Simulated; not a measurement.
# Ca4C5Li2H2, r2SCAN: a self-consistent calculation at fixed positions

Program: an electronic-structure code (development build), plane waves with its own PAW datasets. The cell is a crystal's, with a point defect. It was generated, and needn't be a real material.

## Input

Lengths are in Å, energies in eV and positions fractional. Keys for the starting density, mixing and convergence are left out.

```yaml
crystal:
  lattice:
    - [6.851931, -0.002325, -0.011482]
    - [-0.002325, 6.868215, 0.004466]
    - [-0.006313, 0.002456, 3.73909]
  atoms:
    - { symbol: Ca, position: [0.169028, 0.683102, 0.501947] }
    - { symbol: Ca, position: [0.328179, 0.188197, 0.506562] }
    - { symbol: Ca, position: [0.824277, 0.318738, 0.508113] }
    - { symbol: Ca, position: [0.693488, 0.840413, 0.486409] }
    - { symbol: C, position: [0.655025, 0.141441, 0.999226] }
    - { symbol: C, position: [0.383569, 0.863516, 0.011466] }
    - { symbol: C, position: [0.121564, 0.362668, 0.01832] }
    - { symbol: C, position: [0.009394, 0.503176, 0.037562] }
    - { symbol: C, position: [0.491815, 0.019524, 0.002828] }
    - { symbol: Li, position: [0.001276, 0.009092, 0.97523] }
    - { symbol: Li, position: [0.507143, 0.485651, 0.999125] }
    - { symbol: H, position: [0.979604, 0.009351, 0.524728] }
    - { symbol: H, position: [0.50855, 0.509788, 0.484141] }
kpoints:
  mp_grid: { grid: [3, 3, 5], shift: [0.5, 0.0, 0.5] }
magnetization:
  spin_polarized: false
scf:
  occupations: { method: cold, width: 0.2428 }
  lower_state_search: "off"
hamiltonian:
  pseudopotentials: { kind: paw }
  xc: r2scan
basis:
  ecutwfc: 500
```

## Result

- Free energy: -8988.7168 eV per cell, -691.4398 eV per atom (its zero depends on the PAW datasets)
- Energy extrapolated to zero smearing: -8988.7030 eV per cell
- Valence electrons: 68
- k-points at the start of the run: 23
- Spin: not polarised

Electrons near each atom are the smooth valence density's integral over a sphere (radii in Å: Ca 1.40, C 1.06, Li 1.40, H 0.66). The spheres may overlap, only waves up to 11 Å⁻¹ are summed, and the values aren't ionic charges.

| Atom | Electrons |
|---|---|
| Ca 1 | 8.55 |
| Ca 2 | 8.56 |
| Ca 3 | 8.60 |
| Ca 4 | 8.49 |
| C 5 | 4.04 |
| C 6 | 4.17 |
| C 7 | 4.32 |
| C 8 | 4.34 |
| C 9 | 4.68 |
| Li 10 | 2.86 |
| Li 11 | 2.77 |
| H 12 | 0.68 |
| H 13 | 0.66 |

Long-wave Fourier components of the smooth valence density, as its integral over the cell times exp(-iG·r), in electrons:

| h k l | d, Å | Re | Im |
|---|---|---|---|
| 0 1 0 | 6.868 | 3.00 | -4.35 |
| 1 0 0 | 6.852 | -1.04 | -1.41 |
| 1 -1 0 | 4.852 | -12.5 | 3.32 |
| 1 1 0 | 4.849 | -7.90 | 2.46 |
| 0 0 1 | 3.739 | -9.48 | -0.74 |
| 0 2 0 | 3.434 | -6.00 | 3.12 |
| 2 0 0 | 3.426 | -4.97 | -1.75 |
| 1 0 -1 | 3.287 | -2.32 | -2.33 |
| 0 1 1 | 3.286 | 1.95 | -1.27 |
| 0 1 -1 | 3.282 | 0.32 | -2.95 |
| 1 0 1 | 3.277 | -2.22 | -2.13 |
| 1 -2 0 | 3.071 | 10.4 | 0.57 |
| 1 2 0 | 3.069 | -10.8 | 2.59 |
| 2 -1 0 | 3.067 | -12.2 | 2.35 |

This state isn't known to be the ground state.
